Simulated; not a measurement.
# YSb, r2SCAN: a self-consistent calculation at fixed positions

Program: an electronic-structure code (development build), plane waves with its own PAW datasets. The cell is a known structure type with other elements put in, at an estimated volume. It was generated, and needn't be a real material.

## Input

Lengths are in Å, energies in eV and positions fractional. Keys for the starting density, mixing and convergence are left out.

```yaml
crystal:
  lattice:
    - [0.0, 3.041456, 3.041456]
    - [3.041456, 0.0, 3.041456]
    - [3.041456, 3.041456, 0.0]
  atoms:
    - { symbol: "Y", position: [0.5, 0.5, 0.5] }
    - { symbol: Sb, position: [0.0, 0.0, 0.0] }
kpoints:
  mp_grid: { grid: [5, 5, 5], shift: [0.0, 0.0, 0.0] }
magnetization:
  spin_polarized: false
scf:
  occupations: { method: fermi_dirac, width: 0.0995 }
  lower_state_search: "off"
hamiltonian:
  pseudopotentials: { kind: paw }
  xc: r2scan
basis:
  ecutwfc: 500
```

## Result

- Free energy: -10361.6179 eV per cell, -5180.8090 eV per atom (its zero depends on the PAW datasets)
- Energy extrapolated to zero smearing: -10361.6122 eV per cell
- Valence electrons: 26
- k-points at the start of the run: 10
- Spin: not polarised

Electrons near each atom are the smooth valence density's integral over a sphere (radii in Å: Y 1.40, Sb 1.40). The spheres may overlap, only waves up to 11 Å⁻¹ are summed, and the values aren't ionic charges.

| Atom | Electrons |
|---|---|
| Y 1 | 8.84 |
| Sb 2 | 13.40 |

Long-wave Fourier components of the smooth valence density, as its integral over the cell times exp(-iG·r), in electrons:

| h k l | d, Å | Re | Im |
|---|---|---|---|
| 0 0 1 | 3.512 | 3.99 | 0.00 |
| 0 1 0 | 3.512 | 3.99 | 0.00 |
| 1 0 0 | 3.512 | 3.99 | 0.00 |
| 1 1 1 | 3.512 | 3.99 | 0.00 |
| 0 1 1 | 3.042 | 14.3 | 0.00 |
| 1 0 1 | 3.042 | 14.3 | 0.00 |
| 1 1 0 | 3.042 | 14.3 | 0.00 |
| 0 1 -1 | 2.151 | 9.58 | 0.00 |
| 1 0 -1 | 2.151 | 9.58 | 0.00 |
| 1 1 2 | 2.151 | 9.58 | 0.00 |
| 1 -1 0 | 2.151 | 9.58 | 0.00 |
| 1 2 1 | 2.151 | 9.58 | 0.00 |
| 2 1 1 | 2.151 | 9.58 | 0.00 |
| 0 1 2 | 1.834 | 2.78 | 0.00 |

This state isn't known to be the ground state.
